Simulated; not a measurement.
# Hg3Sr3O6, r2SCAN: a self-consistent calculation at fixed positions

Program: an electronic-structure code (development build), plane waves with its own PAW datasets. The cell is strained, with displaced atoms. It was generated, and needn't be a real material.

## Input

Lengths are in Å, energies in eV and positions fractional. Keys for the starting density, mixing and convergence are left out.

```yaml
crystal:
  lattice:
    - [3.833828, 0.003137, -0.023357]
    - [-1.914197, 3.366161, 0.010812]
    - [-0.115716, -0.004958, 19.195882]
  atoms:
    - { symbol: Hg, position: [0.396769, 0.993823, 0.681311] }
    - { symbol: Hg, position: [0.007738, 0.448794, 0.319313] }
    - { symbol: Hg, position: [0.522353, 0.611827, 0.002744] }
    - { symbol: Sr, position: [0.362434, 0.007911, 0.161491] }
    - { symbol: Sr, position: [0.070411, 0.388804, 0.843058] }
    - { symbol: Sr, position: [0.65446, 0.667357, 0.506652] }
    - { symbol: O, position: [0.679435, 0.621626, 0.095295] }
    - { symbol: O, position: [0.39718, 0.036889, 0.773752] }
    - { symbol: O, position: [0.032744, 0.399823, 0.437007] }
    - { symbol: O, position: [0.634588, 0.687295, 0.894936] }
    - { symbol: O, position: [0.978925, 0.411572, 0.231508] }
    - { symbol: O, position: [0.385131, 0.966016, 0.579821] }
kpoints:
  mp_grid: { grid: [5, 5, 1], shift: [0.5, 0.0, 0.0] }
magnetization:
  spin_polarized: false
scf:
  occupations: { method: fermi_dirac, width: 0.0457 }
  lower_state_search: "off"
hamiltonian:
  pseudopotentials: { kind: paw }
  xc: r2scan
basis:
  ecutwfc: 500
```

## Result

- Free energy: -55562.5114 eV per cell, -4630.2093 eV per atom (its zero depends on the PAW datasets)
- Energy extrapolated to zero smearing: -55562.5110 eV per cell
- Valence electrons: 126
- k-points at the start of the run: 13
- Spin: not polarised

Electrons near each atom are the smooth valence density's integral over a sphere (radii in Å: Hg 1.40, Sr 1.40, O 0.95). The spheres may overlap, only waves up to 11 Å⁻¹ are summed, and the values aren't ionic charges.

| Atom | Electrons |
|---|---|
| Hg 1 | 19.21 |
| Hg 2 | 19.23 |
| Hg 3 | 18.88 |
| Sr 4 | 8.08 |
| Sr 5 | 8.21 |
| Sr 6 | 8.06 |
| O 7 | 5.74 |
| O 8 | 5.81 |
| O 9 | 5.54 |
| O 10 | 5.65 |
| O 11 | 5.95 |
| O 12 | 5.68 |

Long-wave Fourier components of the smooth valence density, as the integral over the cell of the density times exp(-iG·r), in electrons:

| h k l | d, Å | Re | Im |
|---|---|---|---|
| 0 0 1 | 19.195 | 4.32 | 0.86 |
| 0 0 2 | 9.597 | -4.51 | -1.20 |
| 0 0 3 | 6.398 | 17.2 | 0.80 |
| 0 0 4 | 4.799 | 6.76 | -2.91 |
| 0 0 5 | 3.839 | -9.54 | -3.84 |
| 0 1 0 | 3.368 | -15.0 | 8.29 |
| 1 0 0 | 3.334 | -15.5 | -7.28 |
| 1 -1 0 | 3.329 | -18.3 | 4.72 |
| 0 1 -1 | 3.317 | -6.43 | -18.2 |
| 0 1 1 | 3.317 | -17.7 | 40.7 |
| 1 0 -1 | 3.291 | -26.0 | 35.4 |
| 1 -1 -1 | 3.286 | 15.9 | 3.57 |
| 1 0 1 | 3.279 | -6.07 | -20.0 |
| 1 -1 1 | 3.275 | 36.2 | 9.57 |

This state isn't known to be the ground state.
